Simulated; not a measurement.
# Br6O4Mn2Cs2, PBEsol: a self-consistent calculation at fixed positions

Program: an electronic-structure code (development build), plane waves with its own PAW datasets. The cell is a known structure type with other elements put in, at an estimated volume. It was generated, and needn't be a real material.

## Input

Lengths are in Å, energies in eV and positions fractional. Keys for the starting density, mixing and convergence are left out.

```yaml
crystal:
  lattice:
    - [0.0, 7.51961677, 0.0]
    - [6.39580805, 0.0, 0.0]
    - [3.19790453, 3.75980838, -8.22418062]
  atoms:
    - { symbol: Br, position: [0.5, 0.5, 0.5] }
    - { symbol: Br, position: [0.5, 0.0, 0.5] }
    - { symbol: O, position: [0.313, 0.304, 0.874] }
    - { symbol: O, position: [0.313, 0.822, 0.874] }
    - { symbol: O, position: [0.687, 0.178, 0.126] }
    - { symbol: O, position: [0.687, 0.696, 0.126] }
    - { symbol: Mn, position: [0.3864, 0.1364, 0.7272] }
    - { symbol: Mn, position: [0.6136, 0.8636, 0.2728] }
    - { symbol: Br, position: [0.698, 0.161, 0.678] }
    - { symbol: Br, position: [0.124, 0.161, 0.678] }
    - { symbol: Br, position: [0.302, 0.839, 0.322] }
    - { symbol: Br, position: [0.876, 0.839, 0.322] }
    - { symbol: Cs, position: [0.8808, 0.6308, 0.7384] }
    - { symbol: Cs, position: [0.1192, 0.3692, 0.2616] }
kpoints:
  mp_grid: { grid: [3, 3, 3], shift: [0.0, 0.0, 0.0] }
magnetization:
  spin_polarized: false
scf:
  occupations: { method: fermi_dirac }
  lower_state_search: "off"
hamiltonian:
  pseudopotentials: { kind: paw }
  xc: pbesol
basis:
  ecutwfc: 420
```

## Result

- Free energy: -37566.0661 eV per cell, -2683.2904 eV per atom (its zero depends on the PAW datasets)
- Energy extrapolated to zero smearing: -37565.7475 eV per cell
- Valence electrons: 114
- k-points at the start of the run: 8
- Spin: not polarised

Electrons near each atom are the smooth valence density's integral over a sphere (radii in Å: Br 1.40, O 0.95, Mn 1.40, Cs 1.40). The spheres may overlap, only waves up to 11 Å⁻¹ are summed, and the values aren't ionic charges.

| Atom | Electrons |
|---|---|
| Br 1 | 6.15 |
| Br 2 | 6.15 |
| O 3 | 5.31 |
| O 4 | 5.31 |
| O 5 | 5.31 |
| O 6 | 5.31 |
| Mn 7 | 15.20 |
| Mn 8 | 15.20 |
| Br 9 | 6.18 |
| Br 10 | 6.18 |
| Br 11 | 6.18 |
| Br 12 | 6.18 |
| Cs 13 | 6.67 |
| Cs 14 | 6.67 |

Long-wave Fourier components of the smooth valence density, as its integral over the cell times exp(-iG·r), in electrons:

| h k l | d, Å | Re | Im |
|---|---|---|---|
| 0 0 1 | 8.224 | -11.9 | 0.00 |
| 1 0 0 | 6.839 | -26.5 | 0.00 |
| 1 0 1 | 6.839 | 26.5 | 0.00 |
| 0 1 0 | 5.961 | 21.6 | 0.00 |
| 0 1 1 | 5.961 | 21.6 | 0.00 |
| 1 0 2 | 4.430 | 16.6 | 0.00 |
| 1 0 -1 | 4.430 | -16.6 | 0.00 |
| 1 1 0 | 4.192 | -30.6 | 0.00 |
| 1 1 2 | 4.192 | 30.6 | 0.00 |
| 1 -1 1 | 4.192 | 30.6 | 0.00 |
| 1 -1 -1 | 4.192 | -30.6 | 0.00 |
| 0 1 2 | 4.163 | -29.4 | 0.00 |
| 0 1 -1 | 4.163 | -29.4 | 0.00 |
| 0 0 2 | 4.112 | -34.5 | 0.00 |

This state isn't known to be the ground state.
